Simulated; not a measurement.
# Pb2Hf2Na2, PBE: a self-consistent calculation at fixed positions

Program: an electronic-structure code (development build), plane waves with its own PAW datasets. The cell is a known structure type with other elements put in, at an estimated volume. It was generated, and needn't be a real material.

## Input

Lengths are in Å, energies in eV and positions fractional. Keys for the starting density, mixing and convergence are left out.

```yaml
crystal:
  lattice:
    - [4.433335, 0.0, 0.0]
    - [-2.216668, 3.839382, 0.0]
    - [0.0, 0.0, 9.970725]
  atoms:
    - { symbol: Pb, position: [0.3333, 0.6667, 0.25] }
    - { symbol: Pb, position: [0.6666, 0.3333, 0.75] }
    - { symbol: Hf, position: [0.3333, 0.6667, 0.75] }
    - { symbol: Hf, position: [0.6666, 0.3333, 0.25] }
    - { symbol: Na, position: [0.0, 0.0, 0.0] }
    - { symbol: Na, position: [0.0, 0.0, 0.5] }
kpoints:
  mp_grid: { grid: [5, 5, 2], shift: [0.0, 0.0, 0.5] }
magnetization:
  spin_polarized: false
scf:
  occupations: { method: gaussian, width: 0.0264 }
  lower_state_search: "off"
hamiltonian:
  pseudopotentials: { kind: paw }
  xc: pbe
basis:
  ecutwfc: 420
```

## Result

- Free energy: -58222.0028 eV per cell, -9703.6671 eV per atom (its zero depends on the PAW datasets)
- Energy extrapolated to zero smearing: -58222.0028 eV per cell
- Valence electrons: 98
- k-points at the start of the run: 9
- Spin: not polarised

Electrons near each atom are the smooth valence density's integral over a sphere (radii in Å: Pb 1.40, Hf 1.40, Na 1.40). The spheres may overlap, only waves up to 11 Å⁻¹ are summed, and the values aren't ionic charges.

| Atom | Electrons |
|---|---|
| Pb 1 | 12.61 |
| Pb 2 | 12.61 |
| Hf 3 | 24.18 |
| Hf 4 | 24.18 |
| Na 5 | 8.26 |
| Na 6 | 8.26 |

Long-wave Fourier components of the smooth valence density, as its integral over the cell times exp(-iG·r), in electrons:

| h k l | d, Å | Re | Im |
|---|---|---|---|
| 0 0 2 | 4.985 | -50.3 | 0.00 |
| 0 1 0 | 3.839 | -14.6 | 0.00 |
| 1 0 0 | 3.839 | -14.7 | -0.01 |
| 1 -1 0 | 3.839 | -14.7 | -0.01 |
| 0 1 1 | 3.583 | -17.8 | 0.00 |
| 0 1 -1 | 3.583 | 17.8 | 0.00 |
| 1 0 1 | 3.583 | 17.8 | 0.01 |
| 1 0 -1 | 3.583 | -17.8 | -0.01 |
| 1 -1 1 | 3.583 | -17.8 | -0.01 |
| 1 -1 -1 | 3.583 | 17.8 | 0.01 |
| 0 1 2 | 3.042 | 38.5 | 0.00 |
| 0 1 -2 | 3.042 | 38.5 | 0.00 |
| 1 0 2 | 3.042 | 38.5 | 0.01 |
| 1 0 -2 | 3.042 | 38.5 | 0.01 |

This state isn't known to be the ground state.
